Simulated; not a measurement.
# PrCoSb, r2SCAN: a self-consistent calculation at fixed positions

Program: an electronic-structure code (development build), plane waves with its own PAW datasets. The cell is a known structure type with other elements put in, then strained and with its atoms displaced. It was generated, and needn't be a real material.

## Input

Lengths are in Å, energies in eV and positions fractional. Keys for the starting density, mixing and convergence are left out.

```yaml
crystal:
  lattice:
    - [0.013829, 3.192689, 3.093719]
    - [3.141538, 0.024486, 3.083062]
    - [3.150209, 3.190704, 0.015815]
  atoms:
    - { symbol: Pr, position: [0.488282, 0.495604, 0.493782] }
    - { symbol: Co, position: [0.237503, 0.262989, 0.237071] }
    - { symbol: Sb, position: [0.006432, 0.989904, 0.996513] }
kpoints:
  mp_grid: { grid: [5, 5, 5], shift: [0.5, 0.5, 0.5] }
magnetization:
  spin_polarized: false
scf:
  occupations: { method: fermi_dirac }
  lower_state_search: standard
hamiltonian:
  pseudopotentials: { kind: paw }
  xc: r2scan
basis:
  ecutwfc: 500
```

## Result

- Free energy: -18580.0389 eV per cell, -6193.3463 eV per atom (its zero depends on the PAW datasets)
- Energy extrapolated to zero smearing: -18579.9132 eV per cell
- Valence electrons: 45
- k-points at the start of the run: 63
- Spin: not polarised

Electrons near each atom are the smooth valence density's integral over a sphere (radii in Å: Pr 1.40, Co 1.39, Sb 1.40). The spheres may overlap, only waves up to 11 Å⁻¹ are summed, and the values aren't ionic charges.

| Atom | Electrons |
|---|---|
| Pr 1 | 10.63 |
| Co 2 | 16.97 |
| Sb 3 | 13.35 |

Long-wave Fourier components of the smooth valence density, as its integral over the cell times exp(-iG·r), in electrons:

| h k l | d, Å | Re | Im |
|---|---|---|---|
| 1 1 1 | 3.637 | 2.16 | 13.3 |
| 1 0 0 | 3.616 | 4.28 | -14.7 |
| 0 0 1 | 3.613 | 4.32 | -13.8 |
| 0 1 0 | 3.600 | 2.03 | -13.3 |
| 1 0 1 | 3.179 | 2.44 | -1.58 |
| 0 1 1 | 3.139 | 2.14 | 1.19 |
| 1 1 0 | 3.080 | 1.97 | 0.83 |
| 1 1 2 | 2.242 | 20.1 | 2.68 |
| 1 -1 0 | 2.226 | 20.0 | 1.14 |
| 2 1 1 | 2.222 | 19.9 | 2.32 |
| 0 1 -1 | 2.203 | 19.8 | -1.45 |
| 1 2 1 | 2.200 | 19.8 | 1.17 |
| 1 0 -1 | 2.197 | 19.8 | -0.33 |
| 2 1 2 | 1.918 | 5.75 | -9.21 |

This state isn't known to be the ground state.
